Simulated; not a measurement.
# Si2S2Zr2, a composed functional: a self-consistent calculation at fixed positions

Program: an electronic-structure code (development build), plane waves with its own PAW datasets. The cell matches entry 1538429 of the Crystallography Open Database, at 1.024 times its volume per atom.

## Input

Lengths are in Å, energies in eV and positions fractional. Keys for the starting density, mixing and convergence are left out.

```yaml
crystal:
  lattice:
    - [3.57829133, 0.0, 0.0]
    - [0.0, 3.57829133, 0.0]
    - [0.0, 0.0, 8.13431296]
  atoms:
    - { symbol: Si, position: [0.0, 0.0, 0.0] }
    - { symbol: Si, position: [0.5, 0.5, 0.0] }
    - { symbol: S, position: [0.0, 0.5, 0.622] }
    - { symbol: S, position: [0.5, 0.0, 0.378] }
    - { symbol: Zr, position: [0.0, 0.5, 0.271] }
    - { symbol: Zr, position: [0.5, 0.0, 0.729] }
kpoints:
  mp_grid: { grid: [5, 5, 3], shift: [0.5, 0.5, 0.0] }
magnetization:
  spin_polarized: false
scf:
  occupations: { method: fermi_dirac }
  lower_state_search: "off"
hamiltonian:
  pseudopotentials: { kind: paw }
  xc: { exchange: { rpw86: 0.12, slater: 0.88 }, correlation: pbe }
basis:
  ecutwfc: 420
```

## Result

- Free energy: -11042.8205 eV per cell, -1840.4701 eV per atom (its zero depends on the PAW datasets)
- Energy extrapolated to zero smearing: -11042.7931 eV per cell
- Valence electrons: 44
- k-points at the start of the run: 12
- Spin: not polarised

Electrons near each atom are the smooth valence density's integral over a sphere (radii in Å: Si 1.40, S 1.32, Zr 1.40). The spheres may overlap, only waves up to 11 Å⁻¹ are summed, and the values aren't ionic charges.

| Atom | Electrons |
|---|---|
| Si 1 | 3.52 |
| Si 2 | 3.52 |
| S 3 | 5.37 |
| S 4 | 5.37 |
| Zr 5 | 10.07 |
| Zr 6 | 10.07 |

Long-wave Fourier components of the smooth valence density, as its integral over the cell times exp(-iG·r), in electrons:

| h k l | d, Å | Re | Im |
|---|---|---|---|
| 0 0 1 | 8.134 | -3.75 | 0.00 |
| 0 0 2 | 4.067 | -10.9 | 0.00 |
| 0 1 1 | 3.275 | 0.00 | 8.71 |
| 0 1 -1 | 3.275 | 0.00 | -8.71 |
| 1 0 1 | 3.275 | 0.00 | -8.71 |
| 1 0 -1 | 3.275 | 0.00 | 8.71 |
| 0 0 3 | 2.711 | 8.05 | 0.00 |
| 0 1 2 | 2.687 | 0.00 | 1.58 |
| 0 1 -2 | 2.687 | 0.00 | -1.58 |
| 1 0 2 | 2.687 | 0.00 | -1.58 |
| 1 0 -2 | 2.687 | 0.00 | 1.58 |
| 1 1 0 | 2.530 | -11.9 | 0.00 |
| 1 -1 0 | 2.530 | -11.9 | 0.00 |
| 1 1 1 | 2.416 | 4.29 | 0.00 |

This state isn't known to be the ground state.
